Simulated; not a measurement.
# Ga3Mg3Rb3, a composed functional: a self-consistent calculation at fixed positions

Program: an electronic-structure code (development build), plane waves with its own PAW datasets. The cell is a known structure type with other elements put in, at an estimated volume. It was generated, and needn't be a real material.

## Input

Lengths are in Å, energies in eV and positions fractional. Keys for the starting density, mixing and convergence are left out.

```yaml
crystal:
  lattice:
    - [3.96434, 6.866436, 0.0]
    - [-3.96434, 6.866436, 0.0]
    - [0.0, 0.0, 4.803647]
  atoms:
    - { symbol: Ga, position: [0.6667, 0.6666, 0.5] }
    - { symbol: Ga, position: [0.3333, 0.3334, 0.5] }
    - { symbol: Mg, position: [0.7558, 0.2442, 0.5] }
    - { symbol: Mg, position: [0.2442, 0.0, 0.5] }
    - { symbol: Mg, position: [0.0, 0.7558, 0.5] }
    - { symbol: Ga, position: [0.0, 0.0, 0.0] }
    - { symbol: Rb, position: [0.42356, 0.57644, 0.0] }
    - { symbol: Rb, position: [0.57644, 0.0, 0.0] }
    - { symbol: Rb, position: [0.0, 0.42356, 0.0] }
kpoints:
  mp_grid: { grid: [2, 2, 2], shift: [0, 0, 0] }
magnetization:
  spin_polarized: false
scf:
  occupations: { method: fermi_dirac }
hamiltonian:
  pseudopotentials: { kind: paw }
  xc:
    exchange: hjs_pbesol
    correlation: pbesol
    exx: { coeff: 0.345, omega: 0.282 }
basis:
  ecutwfc: 420
```

## Result

The hybrid ran on the mesh above. Its free energy and density were then corrected to a 3×3×4 mesh, by adding the change that a PBEsol run showed between the two meshes.

- Free energy: -26746.9960 eV per cell, -2971.8884 eV per atom (its zero depends on the PAW datasets)
- Valence electrons: 96
- k-points at the start of the run: 6
- Spin: not polarised

Electrons near each atom are the smooth valence density's integral over a sphere (radii in Å: Ga 1.40, Mg 1.40, Rb 1.40). The spheres may overlap, only waves up to 11 Å⁻¹ are summed, and the values aren't ionic charges.

| Atom | Electrons |
|---|---|
| Ga 1 | 11.76 |
| Ga 2 | 11.76 |
| Mg 3 | 8.80 |
| Mg 4 | 8.80 |
| Mg 5 | 8.80 |
| Ga 6 | 11.81 |
| Rb 7 | 7.49 |
| Rb 8 | 7.49 |
| Rb 9 | 7.49 |

Long-wave Fourier components of the smooth valence density, as its integral over the cell times exp(-iG·r), in electrons:

| h k l | d, Å | Re | Im |
|---|---|---|---|
| 0 1 0 | 6.866 | 4.06 | 0.00 |
| 1 0 0 | 6.866 | 4.08 | 0.00 |
| 1 1 0 | 6.866 | 4.08 | 0.00 |
| 0 0 1 | 4.804 | -17.5 | 0.00 |
| 1 -1 0 | 3.964 | 17.0 | -5.57 |
| 1 2 0 | 3.964 | 17.0 | -5.57 |
| 2 1 0 | 3.964 | 17.0 | 5.57 |
| 0 1 1 | 3.936 | 8.03 | 0.00 |
| 0 1 -1 | 3.936 | 8.03 | 0.00 |
| 1 0 1 | 3.936 | 8.02 | 0.00 |
| 1 0 -1 | 3.936 | 8.02 | 0.00 |
| 1 1 1 | 3.936 | 8.02 | 0.00 |
| 1 1 -1 | 3.936 | 8.02 | 0.00 |
| 0 2 0 | 3.433 | 3.15 | 0.00 |

This state isn't known to be the ground state.
